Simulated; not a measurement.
# Ti7O16, PBEsol +U: a self-consistent calculation at fixed positions

Program: an electronic-structure code (development build), plane waves with its own PAW datasets. The cell is a crystal's, with a point defect. It was generated, and needn't be a real material.

## Input

Lengths are in Å, energies in eV and positions fractional. Keys for the starting density, mixing and convergence are left out.

```yaml
crystal:
  lattice:
    - [4.57921584, 4.57921584, 0.0]
    - [-4.57921584, 4.57921584, 0.0]
    - [0.0, 0.0, 5.90718843]
  atoms:
    - { symbol: Ti, position: [0.0, 0.978066921, 0.499351915] }
    - { symbol: Ti, position: [0.5, 0.5, 0.0] }
    - { symbol: Ti, position: [0.5, 0.5, 0.5] }
    - { symbol: Ti, position: [0.489445686, 0.0, 0.263548118] }
    - { symbol: Ti, position: [0.489445686, 0.0, 0.736451882] }
    - { symbol: Ti, position: [0.0, 0.516251615, 0.249944565] }
    - { symbol: Ti, position: [0.0, 0.516251615, 0.750055435] }
    - { symbol: O, position: [0.30524391, 0.0, 0.0] }
    - { symbol: O, position: [0.304, 0.0, 0.5] }
    - { symbol: O, position: [0.804, 0.5, 0.0] }
    - { symbol: O, position: [0.804, 0.5, 0.5] }
    - { symbol: O, position: [0.69475609, 0.0, 0.0], spin: 1.0 }
    - { symbol: O, position: [0.696, 0.0, 0.5] }
    - { symbol: O, position: [0.196, 0.5, 0.0] }
    - { symbol: O, position: [0.196, 0.5, 0.5] }
    - { symbol: O, position: [0.5, 0.696, 0.25] }
    - { symbol: O, position: [0.5, 0.696, 0.75] }
    - { symbol: O, position: [0.0, 0.196810802, 0.251034186], spin: 1.0 }
    - { symbol: O, position: [0.0, 0.196810802, 0.748965814], spin: 1.0 }
    - { symbol: O, position: [0.5, 0.304, 0.25] }
    - { symbol: O, position: [0.5, 0.304, 0.75] }
    - { symbol: O, position: [0.0, 0.803189198, 0.251034186] }
    - { symbol: O, position: [0.0, 0.803189198, 0.748965814] }
kpoints:
  mp_grid: { grid: [3, 3, 3], shift: [0.5, 0.5, 0.0] }
magnetization:
  spin_polarized: true
scf:
  occupations: { method: fermi_dirac, width: 0.0906 }
hamiltonian:
  pseudopotentials: { kind: paw }
  xc: pbesol
  hubbard:
    projectors: all-electron-ortho-atomic
    sites: [{ species: O, l: p, u_eff: 8.33 }]
basis:
  ecutwfc: 420
total_charge: -1
```

## Result

- Free energy: -26247.4886 eV per cell, -1141.1952 eV per atom (its zero depends on the PAW datasets)
- Energy extrapolated to zero smearing: -26247.4886 eV per cell
- Valence electrons: 181
- k-points at the start of the run: 14
- Spin: collinear
- Total spin moment of the cell: about 2.9 μB

Electrons near each atom are the smooth valence density's integral over a sphere (radii in Å: Ti 1.40, O 0.95). The spheres may overlap, only waves up to 11 Å⁻¹ are summed, and the values aren't ionic charges. The spin moments are the program's own, from other spheres that don't overlap.

| Atom | Electrons | Spin moment, μB |
|---|---|---|
| Ti 1 | 11.90 | -0.02 |
| Ti 2 | 11.83 | 0.00 |
| Ti 3 | 11.86 | 0.00 |
| Ti 4 | 11.95 | -0.02 |
| Ti 5 | 11.95 | -0.02 |
| Ti 6 | 11.93 | -0.01 |
| Ti 7 | 11.93 | -0.01 |
| O 8 | 5.69 | 0.04 |
| O 9 | 5.95 | 0.01 |
| O 10 | 5.86 | 0.00 |
| O 11 | 5.87 | 0.02 |
| O 12 | 5.48 | 0.83 |
| O 13 | 5.88 | 0.02 |
| O 14 | 5.86 | 0.01 |
| O 15 | 5.87 | 0.00 |
| O 16 | 5.87 | 0.01 |
| O 17 | 5.87 | 0.01 |
| O 18 | 5.49 | 0.82 |
| O 19 | 5.49 | 0.82 |
| O 20 | 5.87 | 0.01 |
| O 21 | 5.87 | 0.01 |
| O 22 | 5.78 | 0.01 |
| O 23 | 5.77 | 0.01 |

Long-wave Fourier components of the smooth valence density, as its integral over the cell times exp(-iG·r), in electrons:

| h k l | d, Å | Re | Im |
|---|---|---|---|
| 0 1 0 | 6.476 | -10.3 | 3.73 |
| 1 0 0 | 6.476 | -10.2 | -1.46 |
| 0 0 1 | 5.907 | -11.7 | -0.04 |
| 1 1 0 | 4.579 | -9.16 | 2.09 |
| 1 -1 0 | 4.579 | -9.17 | -4.65 |
| 0 1 1 | 4.364 | -10.3 | -1.28 |
| 0 1 -1 | 4.364 | -10.2 | -1.21 |
| 1 0 1 | 4.364 | -7.38 | -0.10 |
| 1 0 -1 | 4.364 | -7.38 | -0.04 |
| 1 1 1 | 3.619 | -6.44 | -1.26 |
| 1 1 -1 | 3.619 | -6.45 | -1.20 |
| 1 -1 1 | 3.619 | -6.62 | 1.01 |
| 1 -1 -1 | 3.619 | -6.61 | 1.08 |
| 0 2 0 | 3.238 | 59.7 | -0.75 |

This state isn't known to be the ground state.
